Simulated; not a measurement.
# Er2S4Tl2, PBE +U: a self-consistent calculation at fixed positions

Program: an electronic-structure code (development build), plane waves with its own PAW datasets. The cell matches entry 1537499 of the Crystallography Open Database, at 1.042 times its volume per atom.

## Input

Lengths are in Å, energies in eV and positions fractional. Keys for the starting density, mixing and convergence are left out.

```yaml
crystal:
  lattice:
    - [4.01479921, 2.31793824, 15.18729601]
    - [-2.00739961, 1.15896912, 7.593648]
    - [0.0, -2.31794838, 7.593648]
  atoms:
    - { symbol: Er, position: [0.0, 0.0, 0.0], spin: 3.0 }
    - { symbol: Er, position: [0.5, 0.0, 0.0], spin: -3.0 }
    - { symbol: S, position: [0.132, 0.264, 0.264] }
    - { symbol: S, position: [0.632, 0.264, 0.264] }
    - { symbol: S, position: [0.368, 0.736, 0.736] }
    - { symbol: S, position: [0.868, 0.736, 0.736] }
    - { symbol: Tl, position: [0.25, 0.5, 0.5] }
    - { symbol: Tl, position: [0.75, 0.5, 0.5] }
kpoints:
  mp_grid: { grid: [3, 5, 5], shift: [0.0, 0.5, 0.5] }
magnetization:
  spin_polarized: true
scf:
  occupations: { method: fermi_dirac }
hamiltonian:
  pseudopotentials: { kind: paw }
  xc: pbe
  hubbard:
    projectors: all-electron-ortho-atomic
    sites: [{ species: Er, l: f, u_eff: 7.0 }]
basis:
  ecutwfc: 420
```

## Result

- Free energy: -50681.1433 eV per cell, -6335.1429 eV per atom (its zero depends on the PAW datasets)
- Energy extrapolated to zero smearing: -50681.1429 eV per cell
- Valence electrons: 94
- k-points at the start of the run: 24
- Spin: collinear
- Total spin moment of the cell: about 0.0 μB

Electrons near each atom are the smooth valence density's integral over a sphere (radii in Å: Er 1.40, S 1.32, Tl 1.40). The spheres may overlap, only waves up to 11 Å⁻¹ are summed, and the values aren't ionic charges. The spin moments are the program's own, from other spheres that don't overlap.

| Atom | Electrons | Spin moment, μB |
|---|---|---|
| Er 1 | 19.69 | 3.00 |
| Er 2 | 19.69 | -3.00 |
| S 3 | 5.33 | 0.00 |
| S 4 | 5.33 | 0.00 |
| S 5 | 5.33 | 0.00 |
| S 6 | 5.33 | 0.00 |
| Tl 7 | 11.15 | 0.00 |
| Tl 8 | 11.15 | 0.00 |

Long-wave Fourier components of the smooth valence density, as its integral over the cell times exp(-iG·r), in electrons:

| h k l | d, Å | Re | Im |
|---|---|---|---|
| 2 1 1 | 7.594 | 22.8 | 0.00 |
| 4 2 2 | 3.797 | 36.9 | 0.00 |
| 2 0 0 | 3.437 | 14.0 | 0.00 |
| 0 1 0 | 3.437 | 14.0 | 0.00 |
| 0 0 1 | 3.437 | 14.0 | 0.00 |
| 0 1 1 | 3.325 | 33.4 | 0.00 |
| 2 0 1 | 3.325 | 33.4 | 0.00 |
| 2 1 0 | 3.325 | 33.4 | 0.00 |
| 2 2 1 | 2.968 | 52.0 | 0.00 |
| 2 1 2 | 2.968 | 52.0 | 0.00 |
| 4 1 1 | 2.968 | 52.0 | 0.00 |
| 2 2 2 | 2.764 | 10.5 | 0.00 |
| 4 1 2 | 2.764 | 10.5 | 0.00 |
| 4 2 1 | 2.764 | 10.5 | 0.00 |

This state isn't known to be the ground state. An open f shell has many self-consistent states, and a run often ends in a higher one.
